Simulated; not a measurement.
# BaNiY2O5, revPBE: a self-consistent calculation at fixed positions

Program: an electronic-structure code (development build), plane waves with its own PAW datasets. The cell is a slab in vacuum. It was generated, and needn't be a real material.

## Input

Lengths are in Å, energies in eV and positions fractional. Keys for the starting density, mixing and convergence are left out.

```yaml
crystal:
  lattice:
    - [6.860124, 0.0, 0.0]
    - [1.380067, -6.452344, 0.0]
    - [0.0, 0.0, 9.851452]
  atoms:
    - { symbol: Ba, position: [0.757417, 0.155733, 0.194132] }
    - { symbol: Ni, position: [0.232585, 0.147531, 0.209954] }
    - { symbol: "Y", position: [0.49057, 0.750817, 0.167276] }
    - { symbol: "Y", position: [0.029904, 0.596327, 0.229058] }
    - { symbol: O, position: [0.061319, 0.356693, 0.032722] }
    - { symbol: O, position: [0.361572, 0.43319, 0.183836] }
    - { symbol: O, position: [0.791764, 0.810275, 0.058485] }
    - { symbol: O, position: [0.125472, 0.900721, 0.200951] }
    - { symbol: O, position: [0.441972, 0.045707, 0.049526] }
kpoints:
  mp_grid: { grid: [3, 3, 1], shift: [0.0, 0.5, 0.0] }
magnetization:
  spin_polarized: true
scf:
  occupations: { method: fermi_dirac }
hamiltonian:
  pseudopotentials: { kind: paw }
  xc: revpbe
basis:
  ecutwfc: 420
```

## Result

- Free energy: -22349.6867 eV per cell, -2483.2985 eV per atom (its zero depends on the PAW datasets)
- Energy extrapolated to zero smearing: -22349.5989 eV per cell
- Valence electrons: 80
- k-points at the start of the run: 5
- Spin: collinear
- Total spin moment of the cell: about 1.9 μB

Electrons near each atom are the smooth valence density's integral over a sphere (radii in Å: Ba 1.40, Ni 1.38, Y 1.40, O 0.95). The spheres may overlap, only waves up to 11 Å⁻¹ are summed, and the values aren't ionic charges. The spin moments are the program's own, from other spheres that don't overlap.

| Atom | Electrons | Spin moment, μB |
|---|---|---|
| Ba 1 | 7.37 | -0.01 |
| Ni 2 | 17.41 | 0.89 |
| Y 3 | 8.82 | -0.04 |
| Y 4 | 8.82 | -0.03 |
| O 5 | 5.31 | 0.74 |
| O 6 | 5.52 | 0.07 |
| O 7 | 5.45 | 0.18 |
| O 8 | 5.61 | 0.05 |
| O 9 | 5.44 | 0.47 |

Long-wave Fourier components of the smooth valence density, as its integral over the cell times exp(-iG·r), in electrons:

| h k l | d, Å | Re | Im |
|---|---|---|---|
| 0 0 1 | 9.851 | 35.2 | -59.6 |
| 1 0 0 | 6.708 | 3.90 | -18.6 |
| 0 1 0 | 6.452 | 10.6 | -5.54 |
| 1 0 1 | 5.545 | -19.2 | -7.22 |
| 1 0 -1 | 5.545 | 17.0 | -0.59 |
| 0 1 1 | 5.398 | 1.31 | -8.96 |
| 0 1 -1 | 5.398 | 10.5 | 6.39 |
| 1 1 0 | 5.229 | -19.4 | -5.15 |
| 0 0 2 | 4.926 | -25.2 | -37.0 |
| 1 1 1 | 4.619 | -17.6 | 6.18 |
| 1 1 -1 | 4.619 | -9.26 | -11.3 |
| 1 -1 0 | 4.229 | 7.30 | -0.89 |
| 1 0 2 | 3.970 | -11.8 | 20.2 |
| 1 0 -2 | 3.970 | 4.04 | 13.3 |

This state isn't known to be the ground state.
